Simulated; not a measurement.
# Au6Ge2Sr2, r2SCAN: a self-consistent calculation at fixed positions

Program: an electronic-structure code (development build), plane waves with its own PAW datasets. The cell matches entry 4117647 of the Crystallography Open Database, at 0.999 times its volume per atom.

## Input

Lengths are in Å, energies in eV and positions fractional. Keys for the starting density, mixing and convergence are left out.

```yaml
crystal:
  lattice:
    - [6.247785, 0.0, 0.0]
    - [0.0, 6.247785, 0.0]
    - [0.0, 0.0, 5.509329]
  atoms:
    - { symbol: Au, position: [0.0, 0.5, 0.5] }
    - { symbol: Au, position: [0.0, 0.0, 0.5] }
    - { symbol: Au, position: [0.5, 0.0, 0.5] }
    - { symbol: Au, position: [0.5, 0.5, 0.5] }
    - { symbol: Au, position: [0.25, 0.25, 0.81975] }
    - { symbol: Au, position: [0.75, 0.75, 0.18025] }
    - { symbol: Ge, position: [0.25, 0.25, 0.2656] }
    - { symbol: Ge, position: [0.75, 0.75, 0.7344] }
    - { symbol: Sr, position: [0.25, 0.75, 0.0] }
    - { symbol: Sr, position: [0.75, 0.25, 0.0] }
kpoints:
  mp_grid: { grid: [3, 3, 3], shift: [0.5, 0.5, 0.0] }
magnetization:
  spin_polarized: false
scf:
  occupations: { method: gaussian, width: 0.0105 }
  lower_state_search: "off"
hamiltonian:
  pseudopotentials: { kind: paw }
  xc: r2scan
basis:
  ecutwfc: 500
```

## Result

- Free energy: -94702.6989 eV per cell, -9470.2699 eV per atom (its zero depends on the PAW datasets)
- Energy extrapolated to zero smearing: -94702.6984 eV per cell
- Valence electrons: 162
- k-points at the start of the run: 6
- Spin: not polarised

Electrons near each atom are the smooth valence density's integral over a sphere (radii in Å: Au 1.40, Ge 1.40, Sr 1.40). The spheres may overlap, only waves up to 11 Å⁻¹ are summed, and the values aren't ionic charges.

| Atom | Electrons |
|---|---|
| Au 1 | 17.95 |
| Au 2 | 17.95 |
| Au 3 | 17.95 |
| Au 4 | 17.95 |
| Au 5 | 18.00 |
| Au 6 | 18.00 |
| Ge 7 | 13.24 |
| Ge 8 | 13.24 |
| Sr 9 | 7.98 |
| Sr 10 | 7.98 |

Long-wave Fourier components of the smooth valence density, as its integral over the cell times exp(-iG·r), in electrons:

| h k l | d, Å | Re | Im |
|---|---|---|---|
| 0 0 1 | 5.509 | -38.7 | 0.00 |
| 1 1 0 | 4.418 | -40.1 | 0.00 |
| 1 -1 0 | 4.418 | 40.1 | 0.00 |
| 0 1 1 | 4.132 | 3.98 | 0.00 |
| 0 1 -1 | 4.132 | -3.98 | 0.00 |
| 1 0 1 | 4.132 | 3.98 | 0.00 |
| 1 0 -1 | 4.132 | -3.98 | 0.00 |
| 1 1 1 | 3.447 | 1.43 | 0.00 |
| 1 1 -1 | 3.447 | 1.43 | 0.00 |
| 1 -1 1 | 3.447 | -1.43 | 0.00 |
| 1 -1 -1 | 3.447 | -1.43 | 0.00 |
| 0 2 0 | 3.124 | -4.97 | 0.00 |
| 2 0 0 | 3.124 | -4.97 | 0.00 |
| 0 0 2 | 2.755 | 19.7 | 0.00 |

This state isn't known to be the ground state.
